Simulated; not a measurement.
# SrHg, a composed functional: a self-consistent calculation at fixed positions

Program: an electronic-structure code (development build), plane waves with its own PAW datasets. The cell is a known structure type with other elements put in, then strained and with its atoms displaced. It was generated, and needn't be a real material.

## Input

Lengths are in Å, energies in eV and positions fractional. Keys for the starting density, mixing and convergence are left out.

```yaml
crystal:
  lattice:
    - [3.84564, -0.066011, -0.020726]
    - [-0.066011, 3.757084, -0.147476]
    - [-0.020726, -0.147476, 3.46632]
  atoms:
    - { symbol: Sr, position: [0.968778, 0.929534, 0.020832] }
    - { symbol: Hg, position: [0.413253, 0.569393, 0.534053] }
kpoints:
  mp_grid: { grid: [5, 5, 5], shift: [0.0, 0.5, 0.5] }
magnetization:
  spin_polarized: false
scf:
  occupations: { method: fermi_dirac, width: 0.1236 }
  lower_state_search: "off"
hamiltonian:
  pseudopotentials: { kind: paw }
  xc: { exchange: { b88: 0.59, rpbe: 0.41 }, correlation: pbe }
basis:
  ecutwfc: 420
```

## Result

- Free energy: -17398.7890 eV per cell, -8699.3945 eV per atom (its zero depends on the PAW datasets)
- Energy extrapolated to zero smearing: -17398.7557 eV per cell
- Valence electrons: 30
- k-points at the start of the run: 63
- Spin: not polarised

Electrons near each atom are the smooth valence density's integral over a sphere (radii in Å: Sr 1.40, Hg 1.40). The spheres may overlap, only waves up to 11 Å⁻¹ are summed, and the values aren't ionic charges.

| Atom | Electrons |
|---|---|
| Sr 1 | 8.26 |
| Hg 2 | 18.78 |

Long-wave Fourier components of the smooth valence density, as its integral over the cell times exp(-iG·r), in electrons:

| h k l | d, Å | Re | Im |
|---|---|---|---|
| 1 0 0 | 3.844 | -6.86 | -6.56 |
| 0 1 0 | 3.746 | -7.99 | 8.71 |
| 0 0 1 | 3.458 | -8.26 | 2.26 |
| 1 -1 0 | 2.731 | 10.3 | 8.54 |
| 0 1 -1 | 2.651 | 14.1 | -0.33 |
| 1 1 0 | 2.636 | 14.1 | 3.51 |
| 1 0 -1 | 2.588 | 11.4 | 8.69 |
| 1 0 1 | 2.554 | 13.8 | 3.70 |
| 0 1 1 | 2.443 | 11.4 | -5.11 |
| 1 -1 1 | 2.198 | -3.60 | -7.21 |
| 1 1 -1 | 2.167 | -6.17 | -0.77 |
| 1 -1 -1 | 2.093 | -0.37 | -7.95 |
| 1 1 1 | 2.032 | -5.68 | 2.03 |
| 2 0 0 | 1.922 | 5.22 | 7.21 |

This state isn't known to be the ground state.
